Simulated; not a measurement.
# Pt2Cu2HoY2Ru4Si4, PBE: a self-consistent calculation at fixed positions

Program: an electronic-structure code (development build), plane waves with its own PAW datasets. The cell is a stack of two films. It was generated, and needn't be a real material.

## Input

Lengths are in Å, energies in eV and positions fractional. Keys for the starting density, mixing and convergence are left out.

```yaml
crystal:
  lattice:
    - [5.57486, 0.110648, 0.132992]
    - [1.435048, -3.906487, 0.022098]
    - [0.297335, 0.045541, 12.372099]
  atoms:
    - { symbol: Pt, position: [0.921187, 0.041247, 0.258869] }
    - { symbol: Pt, position: [0.762186, 0.624229, 0.112013] }
    - { symbol: Cu, position: [0.543732, 0.236974, 0.144853] }
    - { symbol: Cu, position: [0.124623, 0.419843, 0.222158] }
    - { symbol: Ho, position: [0.21279, 0.900674, 0.034076] }
    - { symbol: "Y", position: [0.929782, 0.805744, 0.499064] }
    - { symbol: "Y", position: [0.267902, 0.671447, 0.806245] }
    - { symbol: Ru, position: [0.339058, 0.08794, 0.418421] }
    - { symbol: Ru, position: [0.675416, 0.928015, 0.729229] }
    - { symbol: Ru, position: [0.508259, 0.501922, 0.573837] }
    - { symbol: Ru, position: [0.839813, 0.328827, 0.874571] }
    - { symbol: Si, position: [0.30906, 0.135859, 0.621772] }
    - { symbol: Si, position: [0.630564, 0.964163, 0.919362] }
    - { symbol: Si, position: [0.560405, 0.469421, 0.37389] }
    - { symbol: Si, position: [0.860703, 0.327565, 0.694911] }
kpoints:
  mp_grid: { grid: [4, 5, 2], shift: [0.5, 0.0, 0.0] }
magnetization:
  spin_polarized: false
scf:
  occupations: { method: fermi_dirac }
  lower_state_search: "off"
hamiltonian:
  pseudopotentials: { kind: paw }
  xc: pbe
basis:
  ecutwfc: 420
```

## Result

- Free energy: -83373.5685 eV per cell, -5558.2379 eV per atom (its zero depends on the PAW datasets)
- Energy extrapolated to zero smearing: -83373.1000 eV per cell
- Valence electrons: 197
- k-points at the start of the run: 20
- Spin: not polarised

Electrons near each atom are the smooth valence density's integral over a sphere (radii in Å: Pt 1.40, Cu 1.40, Ho 1.40, Y 1.40, Ru 1.40, Si 1.40). The spheres may overlap, only waves up to 11 Å⁻¹ are summed, and the values aren't ionic charges.

| Atom | Electrons |
|---|---|
| Pt 1 | 17.08 |
| Pt 2 | 17.03 |
| Cu 3 | 18.82 |
| Cu 4 | 18.97 |
| Ho 5 | 19.02 |
| Y 6 | 8.80 |
| Y 7 | 8.91 |
| Ru 8 | 15.11 |
| Ru 9 | 15.57 |
| Ru 10 | 15.41 |
| Ru 11 | 15.42 |
| Si 12 | 3.92 |
| Si 13 | 3.74 |
| Si 14 | 3.44 |
| Si 15 | 4.20 |

Long-wave Fourier components of the smooth valence density, as its integral over the cell times exp(-iG·r), in electrons:

| h k l | d, Å | Re | Im |
|---|---|---|---|
| 0 0 1 | 12.361 | 18.3 | -25.5 |
| 0 0 2 | 6.181 | -13.8 | -27.1 |
| 1 0 0 | 5.267 | -2.34 | 8.10 |
| 1 0 1 | 4.930 | -1.11 | -9.64 |
| 1 0 -1 | 4.765 | 25.7 | 22.2 |
| 0 0 3 | 4.120 | -30.1 | -5.66 |
| 1 0 2 | 4.106 | -5.58 | 2.11 |
| 0 1 0 | 3.934 | 6.37 | -10.7 |
| 1 0 -2 | 3.918 | -24.8 | -34.3 |
| 1 1 0 | 3.802 | 4.78 | 2.75 |
| 0 1 -1 | 3.755 | 18.1 | 1.10 |
| 0 1 1 | 3.743 | -21.2 | -0.70 |
| 1 1 1 | 3.663 | 16.5 | -0.28 |
| 1 1 -1 | 3.605 | -1.55 | -24.6 |

This state isn't known to be the ground state.
